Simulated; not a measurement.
# LuRbS2, PBE: a self-consistent calculation at fixed positions

Program: an electronic-structure code (development build), plane waves with its own PAW datasets. The cell is a known structure type with other elements put in, then strained and with its atoms displaced. It was generated, and needn't be a real material.

## Input

Lengths are in Å, energies in eV and positions fractional. Keys for the starting density, mixing and convergence are left out.

```yaml
crystal:
  lattice:
    - [4.141579, 0.001305, -0.006362]
    - [-2.069659, 3.589549, 0.008341]
    - [-0.011572, -2.383331, 7.060084]
  atoms:
    - { symbol: Lu, position: [0.531863, 0.998021, 0.494724] }
    - { symbol: Rb, position: [0.024594, 0.99109, 0.997153] }
    - { symbol: S, position: [0.229778, 0.504789, 0.728094] }
    - { symbol: S, position: [0.740527, 0.504845, 0.2838] }
kpoints:
  mp_grid: { grid: [5, 5, 3], shift: [0.0, 0.0, 0.0] }
magnetization:
  spin_polarized: false
scf:
  occupations: { method: fermi_dirac }
  lower_state_search: "off"
hamiltonian:
  pseudopotentials: { kind: paw }
  xc: pbe
basis:
  ecutwfc: 420
```

## Result

- Free energy: -19810.4784 eV per cell, -4952.6196 eV per atom (its zero depends on the PAW datasets)
- Energy extrapolated to zero smearing: -19810.4784 eV per cell
- Valence electrons: 46
- k-points at the start of the run: 38
- Spin: not polarised

Electrons near each atom are the smooth valence density's integral over a sphere (radii in Å: Lu 1.40, Rb 1.40, S 1.32). The spheres may overlap, only waves up to 11 Å⁻¹ are summed, and the values aren't ionic charges.

| Atom | Electrons |
|---|---|
| Lu 1 | 22.67 |
| Rb 2 | 7.55 |
| S 3 | 5.34 |
| S 4 | 5.37 |

Long-wave Fourier components of the smooth valence density, as its integral over the cell times exp(-iG·r), in electrons:

| h k l | d, Å | Re | Im |
|---|---|---|---|
| 0 0 1 | 7.064 | -17.1 | -0.53 |
| 1 -1 0 | 3.539 | -13.5 | 2.86 |
| 0 1 -1 | 3.538 | -12.3 | 0.59 |
| 1 0 0 | 3.538 | -13.0 | 2.96 |
| 0 0 2 | 3.532 | 17.2 | 1.89 |
| 0 1 0 | 3.403 | 16.6 | 0.69 |
| 1 0 -1 | 3.400 | 16.1 | -5.93 |
| 1 -1 1 | 3.393 | 16.4 | -4.76 |
| 1 -1 -1 | 2.976 | 25.8 | -4.21 |
| 1 0 1 | 2.969 | 26.1 | -3.09 |
| 0 1 -2 | 2.968 | 26.1 | -0.60 |
| 0 1 1 | 2.743 | -11.7 | -0.53 |
| 1 0 -2 | 2.740 | -10.6 | 3.86 |
| 1 -1 2 | 2.732 | -10.7 | 1.84 |

This state isn't known to be the ground state.
